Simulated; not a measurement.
# Ce4O4Cd2Se4, r2SCAN: a self-consistent calculation at fixed positions

Program: an electronic-structure code (development build), plane waves with its own PAW datasets. The cell is a slab in vacuum. It was generated, and needn't be a real material.

## Input

Lengths are in Å, energies in eV and positions fractional. Keys for the starting density, mixing and convergence are left out.

```yaml
crystal:
  lattice:
    - [18.410752, 0.0, 0.0]
    - [0.175433, 3.849627, 0.0]
    - [0.0, 0.0, 19.57902764]
  atoms:
    - { symbol: Ce, position: [0.180187, 0.478726, 0.56348042] }
    - { symbol: Ce, position: [0.690487, 0.54249, 0.56194364] }
    - { symbol: Ce, position: [0.316426, 0.980919, 0.45932038] }
    - { symbol: Ce, position: [0.834515, 0.054963, 0.44396926] }
    - { symbol: O, position: [0.263686, 0.961032, 0.56126967] }
    - { symbol: O, position: [0.753931, 0.444196, 0.45266411] }
    - { symbol: O, position: [0.243685, 0.532056, 0.45496628] }
    - { symbol: O, position: [0.745195, 0.064677, 0.56486239] }
    - { symbol: Cd, position: [0.992001, 0.071654, 0.55525935] }
    - { symbol: Cd, position: [0.50079, 0.462211, 0.44600584] }
    - { symbol: Se, position: [0.596634, 0.984708, 0.45015041] }
    - { symbol: Se, position: [0.099291, 0.947437, 0.43413801] }
    - { symbol: Se, position: [0.904832, 0.552062, 0.56274439] }
    - { symbol: Se, position: [0.40764, 0.559777, 0.565862] }
kpoints:
  mp_grid: { grid: [1, 5, 1], shift: [0.0, 0.5, 0.0] }
magnetization:
  spin_polarized: false
scf:
  occupations: { method: fermi_dirac, width: 0.0117 }
  lower_state_search: standard
hamiltonian:
  pseudopotentials: { kind: paw }
  xc: r2scan
efield:
  axis: 3
  dipole_correction: true
  amplitude: 0.244
basis:
  ecutwfc: 500
```

## Result

- Free energy: -67091.6320 eV per cell, -4792.2594 eV per atom (its zero depends on the PAW datasets)
- Energy extrapolated to zero smearing: -67091.6197 eV per cell
- Valence electrons: 176
- k-points at the start of the run: 3
- Spin: not polarised

Electrons near each atom are the smooth valence density's integral over a sphere (radii in Å: Ce 1.40, O 0.95, Cd 1.40, Se 1.40). The spheres may overlap, only waves up to 11 Å⁻¹ are summed, and the values aren't ionic charges.

| Atom | Electrons |
|---|---|
| Ce 1 | 9.17 |
| Ce 2 | 9.41 |
| Ce 3 | 9.30 |
| Ce 4 | 9.37 |
| O 5 | 5.62 |
| O 6 | 5.65 |
| O 7 | 5.62 |
| O 8 | 5.70 |
| Cd 9 | 18.75 |
| Cd 10 | 18.67 |
| Se 11 | 15.03 |
| Se 12 | 14.72 |
| Se 13 | 15.12 |
| Se 14 | 14.79 |

Long-wave Fourier components of the smooth valence density, as the integral over the cell of the density times exp(-iG·r), in electrons:

| h k l | d, Å | Re | Im |
|---|---|---|---|
| 0 0 1 | 19.579 | -162 | 4.37 |
| 1 0 0 | 18.392 | 1.19 | 0.70 |
| 1 0 1 | 13.405 | -1.03 | 10.0 |
| 1 0 -1 | 13.405 | -0.03 | -11.5 |
| 0 0 2 | 9.790 | 125 | -6.91 |
| 2 0 0 | 9.196 | 10.1 | 3.30 |
| 1 0 2 | 8.642 | -0.29 | -19.3 |
| 1 0 -2 | 8.642 | -2.06 | 21.0 |
| 2 0 1 | 8.323 | -21.5 | -4.99 |
| 2 0 -1 | 8.323 | 2.94 | -1.16 |
| 2 0 2 | 6.702 | 29.4 | 5.48 |
| 2 0 -2 | 6.702 | -15.1 | -0.61 |
| 0 0 3 | 6.526 | -73.1 | 6.48 |
| 1 0 3 | 6.151 | 2.24 | 26.0 |

This state isn't known to be the ground state. Spin polarisation was switched off, and a magnetic state may lie much lower.
